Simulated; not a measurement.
# Se6Tl4Sn2, r2SCAN: a self-consistent calculation at fixed positions

Program: an electronic-structure code (development build), plane waves with its own PAW datasets. The cell is a known structure type with other elements put in, at an estimated volume. It was generated, and needn't be a real material.

## Input

Lengths are in Å, energies in eV and positions fractional. Keys for the starting density, mixing and convergence are left out.

```yaml
crystal:
  lattice:
    - [0.0, 3.929235, 0.0]
    - [11.804604, -1.964618, 0.0]
    - [0.532948, 0.0, -7.545739]
  atoms:
    - { symbol: Se, position: [0.087, 0.174, 0.9884] }
    - { symbol: Se, position: [0.913, 0.826, 0.0116] }
    - { symbol: Tl, position: [0.5059, 0.0118, 0.7475] }
    - { symbol: Tl, position: [0.4941, 0.9882, 0.2525] }
    - { symbol: Tl, position: [0.3364, 0.6728, 0.7875] }
    - { symbol: Tl, position: [0.6636, 0.3272, 0.2125] }
    - { symbol: Sn, position: [0.1491, 0.2982, 0.7188] }
    - { symbol: Sn, position: [0.8509, 0.7018, 0.2812] }
    - { symbol: Se, position: [0.0894, 0.1788, 0.472] }
    - { symbol: Se, position: [0.9106, 0.8212, 0.528] }
    - { symbol: Se, position: [0.7141, 0.4282, 0.712] }
    - { symbol: Se, position: [0.2859, 0.5718, 0.288] }
kpoints:
  mp_grid: { grid: [5, 2, 3], shift: [0.0, 0.5, 0.0] }
magnetization:
  spin_polarized: false
scf:
  occupations: { method: fermi_dirac }
  lower_state_search: "off"
hamiltonian:
  pseudopotentials: { kind: paw }
  xc: r2scan
basis:
  ecutwfc: 500
```

## Result

- Free energy: -90785.7148 eV per cell, -7565.4762 eV per atom (its zero depends on the PAW datasets)
- Energy extrapolated to zero smearing: -90785.7142 eV per cell
- Valence electrons: 176
- k-points at the start of the run: 15
- Spin: not polarised

Electrons near each atom are the smooth valence density's integral over a sphere (radii in Å: Se 1.40, Tl 1.40, Sn 1.40). The spheres may overlap, only waves up to 11 Å⁻¹ are summed, and the values aren't ionic charges.

| Atom | Electrons |
|---|---|
| Se 1 | 15.08 |
| Se 2 | 15.08 |
| Tl 3 | 11.13 |
| Tl 4 | 11.13 |
| Tl 5 | 11.17 |
| Tl 6 | 11.17 |
| Sn 7 | 12.45 |
| Sn 8 | 12.45 |
| Se 9 | 15.08 |
| Se 10 | 15.08 |
| Se 11 | 15.11 |
| Se 12 | 15.11 |

Long-wave Fourier components of the smooth valence density, as the integral over the cell of the density times exp(-iG·r), in electrons:

| h k l | d, Å | Re | Im |
|---|---|---|---|
| 0 1 0 | 11.775 | 4.95 | 0.00 |
| 0 0 1 | 7.546 | -6.52 | 0.00 |
| 0 1 1 | 6.567 | 20.6 | 0.00 |
| 0 1 -1 | 6.159 | -8.89 | 0.00 |
| 0 2 0 | 5.888 | -27.1 | 0.00 |
| 0 2 1 | 4.809 | -18.4 | 0.00 |
| 0 2 -1 | 4.491 | 13.6 | 0.00 |
| 0 3 0 | 3.925 | -5.43 | 0.00 |
| 1 -1 0 | 3.876 | 22.3 | 0.00 |
| 1 0 0 | 3.876 | 22.3 | 0.00 |
| 0 0 2 | 3.773 | -23.3 | 0.00 |
| 0 1 2 | 3.669 | 28.6 | 0.00 |
| 0 3 1 | 3.587 | 19.2 | 0.00 |
| 0 1 -2 | 3.522 | 42.8 | 0.00 |

This state isn't known to be the ground state.
